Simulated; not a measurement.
# O6Ba2YRu, PBE: a self-consistent calculation at fixed positions

Program: an electronic-structure code (development build), plane waves with its own PAW datasets. The cell is strained, with displaced atoms. It was generated, and needn't be a real material.

## Input

Lengths are in Å, energies in eV and positions fractional. Keys for the starting density, mixing and convergence are left out.

```yaml
crystal:
  lattice:
    - [-0.006273, 4.175559, 4.180401]
    - [4.168207, 0.001016, 4.173112]
    - [4.171485, 4.171548, -0.002262]
  atoms:
    - { symbol: O, position: [0.724308, 0.271517, 0.26517] }
    - { symbol: O, position: [0.270581, 0.731564, 0.270587] }
    - { symbol: O, position: [0.26606, 0.729757, 0.734184] }
    - { symbol: O, position: [0.737812, 0.255225, 0.739584] }
    - { symbol: O, position: [0.259236, 0.257306, 0.745188] }
    - { symbol: O, position: [0.734432, 0.736773, 0.260414] }
    - { symbol: Ba, position: [0.254256, 0.247964, 0.244798] }
    - { symbol: Ba, position: [0.738389, 0.750694, 0.762561] }
    - { symbol: "Y", position: [0.982852, 0.01451, 0.997243] }
    - { symbol: Ru, position: [0.496259, 0.50574, 0.489733] }
kpoints:
  mp_grid: { grid: [4, 4, 4], shift: [0.0, 0.5, 0.0] }
magnetization:
  spin_polarized: false
scf:
  occupations: { method: fermi_dirac }
  lower_state_search: "off"
hamiltonian:
  pseudopotentials: { kind: paw }
  xc: pbe
basis:
  ecutwfc: 420
```

## Result

- Free energy: -25040.3056 eV per cell, -2504.0306 eV per atom (its zero depends on the PAW datasets)
- Energy extrapolated to zero smearing: -25040.1828 eV per cell
- Valence electrons: 83
- k-points at the start of the run: 32
- Spin: not polarised

Electrons near each atom are the smooth valence density's integral over a sphere (radii in Å: O 0.95, Ba 1.40, Y 1.40, Ru 1.40). The spheres may overlap, only waves up to 11 Å⁻¹ are summed, and the values aren't ionic charges.

| Atom | Electrons |
|---|---|
| O 1 | 5.71 |
| O 2 | 5.70 |
| O 3 | 5.66 |
| O 4 | 5.68 |
| O 5 | 5.67 |
| O 6 | 5.68 |
| Ba 7 | 7.38 |
| Ba 8 | 7.38 |
| Y 9 | 9.29 |
| Ru 10 | 15.94 |

Long-wave Fourier components of the smooth valence density, as its integral over the cell times exp(-iG·r), in electrons:

| h k l | d, Å | Re | Im |
|---|---|---|---|
| 1 0 0 | 4.827 | -8.87 | 0.51 |
| 0 0 1 | 4.821 | -6.71 | -0.57 |
| 1 1 1 | 4.818 | -8.43 | -0.37 |
| 0 1 0 | 4.816 | -7.65 | -0.34 |
| 1 1 0 | 4.178 | 18.6 | -0.30 |
| 1 0 1 | 4.173 | 18.7 | 2.91 |
| 0 1 1 | 4.173 | 18.8 | 0.15 |
| 1 0 -1 | 2.956 | 12.4 | -0.13 |
| 2 1 1 | 2.954 | 12.4 | 2.17 |
| 1 -1 0 | 2.952 | 12.5 | 2.04 |
| 0 1 -1 | 2.951 | 12.3 | -2.35 |
| 1 1 2 | 2.950 | 12.5 | 1.41 |
| 1 2 1 | 2.949 | 12.5 | -0.44 |
| 2 1 0 | 2.521 | -3.60 | 0.55 |

This state isn't known to be the ground state.
